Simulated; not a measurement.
# Cr4O6, r2SCAN +U: a self-consistent calculation at fixed positions

Program: an electronic-structure code (development build), plane waves with its own PAW datasets. The cell is strained, with displaced atoms. It was generated, and needn't be a real material.

## Input

Lengths are in Å, energies in eV and positions fractional. Keys for the starting density, mixing and convergence are left out.

```yaml
crystal:
  lattice:
    - [5.44790057, 0.03542663, 0.00987198]
    - [3.15380316, 4.45068334, -0.03598758]
    - [3.14289156, 1.59642641, 4.10734795]
  symmetry: { detect: false, time_reversal: true }
  atoms:
    - { symbol: Cr, position: [0.09694888, 0.10570073, 0.09272514], spin: 3.0 }
    - { symbol: Cr, position: [0.40727025, 0.39733806, 0.39196577], spin: 3.0 }
    - { symbol: Cr, position: [0.91606265, 0.90054567, 0.8848146], spin: 3.0 }
    - { symbol: Cr, position: [0.59176848, 0.60331952, 0.60191661], spin: 3.0 }
    - { symbol: O, position: [0.69371178, 0.80898116, 0.25057055] }
    - { symbol: O, position: [0.2660173, 0.70105351, 0.79066694] }
    - { symbol: O, position: [0.79282425, 0.26307169, 0.69484522] }
    - { symbol: O, position: [0.3097338, 0.1749034, 0.76725541] }
    - { symbol: O, position: [0.75566178, 0.29382305, 0.20477641] }
    - { symbol: O, position: [0.20094124, 0.74065056, 0.30722246] }
kpoints:
  mp_grid: { grid: [5, 4, 5], shift: [0.0, 0.0, 0.5] }
magnetization:
  spin_polarized: true
scf:
  occupations: { method: fermi_dirac }
  lower_state_search: standard
hamiltonian:
  pseudopotentials: { kind: paw }
  xc: r2scan
  hubbard:
    projectors: all-electron-ortho-atomic
    sites:
      - { species: Cr, l: d, u_eff: 2.28 }
      - { species: O, l: p, u_eff: 0.0 }
    v: [{ species: [Cr, O], l: [d, p], v: 0.68, r_cut: 1.645 }]
basis:
  ecutwfc: 500
```

## Result

- Free energy: -16911.4215 eV per cell, -1691.1421 eV per atom (its zero depends on the PAW datasets)
- Energy extrapolated to zero smearing: -16911.4034 eV per cell
- Valence electrons: 92
- k-points at the start of the run: 51
- Spin: collinear
- Total spin moment of the cell: about -0.1 μB

Electrons near each atom are the smooth valence density's integral over a sphere (radii in Å: Cr 1.40, O 0.95). The spheres may overlap, only waves up to 11 Å⁻¹ are summed, and the values aren't ionic charges. The spin moments are the program's own, from other spheres that don't overlap.

| Atom | Electrons | Spin moment, μB |
|---|---|---|
| Cr 1 | 18.91 | 1.11 |
| Cr 2 | 18.20 | -1.21 |
| Cr 3 | 17.93 | -1.23 |
| Cr 4 | 19.32 | 1.04 |
| O 5 | 6.35 | 0.00 |
| O 6 | 6.87 | 0.00 |
| O 7 | 6.49 | 0.00 |
| O 8 | 6.55 | 0.00 |
| O 9 | 6.72 | 0.00 |
| O 10 | 6.40 | 0.01 |

Long-wave Fourier components of the smooth valence density, as its integral over the cell times exp(-iG·r), in electrons:

| h k l | d, Å | Re | Im |
|---|---|---|---|
| 1 1 1 | 4.614 | 0.68 | 0.08 |
| 0 1 0 | 4.150 | 0.58 | -0.12 |
| 0 0 1 | 4.116 | -0.25 | 0.88 |
| 1 0 0 | 4.100 | -0.97 | -0.66 |
| 1 1 0 | 3.689 | 23.5 | -1.27 |
| 1 0 1 | 3.677 | 22.7 | -0.90 |
| 0 1 1 | 3.625 | 20.1 | -0.16 |
| 1 2 1 | 2.710 | -35.8 | -0.29 |
| 2 1 1 | 2.704 | -34.4 | -0.74 |
| 1 1 2 | 2.687 | -35.9 | -2.06 |
| 0 1 -1 | 2.515 | 25.9 | -2.55 |
| 1 -1 0 | 2.487 | 23.5 | -0.23 |
| 1 0 -1 | 2.477 | 24.0 | -1.63 |
| 2 2 1 | 2.345 | 0.45 | 1.29 |

This state isn't known to be the ground state.
